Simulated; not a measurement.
# Pt6B2Pr2, PBE: a self-consistent calculation at fixed positions

Program: an electronic-structure code (development build), plane waves with its own PAW datasets. The cell matches entry 1511302 of the Crystallography Open Database, at 1.037 times its volume per atom.

## Input

Lengths are in Å, energies in eV and positions fractional. Keys for the starting density, mixing and convergence are left out.

```yaml
crystal:
  lattice:
    - [4.04322586, 4.04322586, 0.0]
    - [4.04322586, -4.04322586, 0.0]
    - [0.0, 0.0, 5.12209414]
  atoms:
    - { symbol: Pt, position: [0.25, 0.75, 0.5] }
    - { symbol: Pt, position: [0.75, 0.25, 0.5] }
    - { symbol: Pt, position: [0.25, 0.25, 0.5] }
    - { symbol: Pt, position: [0.75, 0.75, 0.5] }
    - { symbol: B, position: [0.0, 0.5, 0.665] }
    - { symbol: B, position: [0.5, 0.0, 0.665] }
    - { symbol: Pr, position: [0.0, 0.0, 0.0], spin: 2.0 }
    - { symbol: Pr, position: [0.5, 0.5, 0.0], spin: 2.0 }
    - { symbol: Pt, position: [0.0, 0.5, 0.1076] }
    - { symbol: Pt, position: [0.5, 0.0, 0.1076] }
kpoints:
  mp_grid: { grid: [3, 3, 4], shift: [0.0, 0.0, 0.5] }
magnetization:
  spin_polarized: true
scf:
  occupations: { method: fermi_dirac }
hamiltonian:
  pseudopotentials: { kind: paw }
  xc: pbe
basis:
  ecutwfc: 420
```

## Result

- Free energy: -89327.5858 eV per cell, -8932.7586 eV per atom (its zero depends on the PAW datasets)
- Energy extrapolated to zero smearing: -89327.3796 eV per cell
- Valence electrons: 140
- k-points at the start of the run: 18 (the crystal's symmetry wasn't imposed)
- Spin: collinear
- Total spin moment of the cell: about 4.1 μB

Electrons near each atom are the smooth valence density's integral over a sphere (radii in Å: Pt 1.40, B 1.15, Pr 1.40). The spheres may overlap, only waves up to 11 Å⁻¹ are summed, and the values aren't ionic charges. The spin moments are the program's own, from other spheres that don't overlap.

| Atom | Electrons | Spin moment, μB |
|---|---|---|
| Pt 1 | 17.11 | -0.01 |
| Pt 2 | 17.11 | -0.01 |
| Pt 3 | 17.11 | 0.00 |
| Pt 4 | 17.11 | 0.00 |
| B 5 | 2.99 | 0.00 |
| B 6 | 2.99 | 0.00 |
| Pr 7 | 10.49 | 1.98 |
| Pr 8 | 10.49 | 1.98 |
| Pt 9 | 17.14 | -0.04 |
| Pt 10 | 17.14 | -0.04 |

Long-wave Fourier components of the smooth valence density, as its integral over the cell times exp(-iG·r), in electrons:

| h k l | d, Å | Re | Im |
|---|---|---|---|
| 0 0 1 | 5.122 | -19.9 | -14.8 |
| 1 1 0 | 4.043 | -15.0 | 0.00 |
| 1 -1 0 | 4.043 | -15.0 | 0.00 |
| 1 1 1 | 3.174 | -4.42 | 11.7 |
| 1 1 -1 | 3.174 | -4.42 | -11.7 |
| 1 -1 1 | 3.174 | -4.42 | 11.7 |
| 1 -1 -1 | 3.174 | -4.42 | -11.7 |
| 0 2 0 | 2.859 | -7.81 | 0.00 |
| 2 0 0 | 2.859 | -7.81 | 0.00 |
| 0 0 2 | 2.561 | 48.3 | -19.8 |
| 0 2 1 | 2.496 | 56.7 | -9.49 |
| 0 2 -1 | 2.496 | 56.7 | 9.49 |
| 2 0 1 | 2.496 | 56.7 | -9.49 |
| 2 0 -1 | 2.496 | 56.7 | 9.49 |

This state isn't known to be the ground state. An open f shell has many self-consistent states, and a run often ends in a higher one.
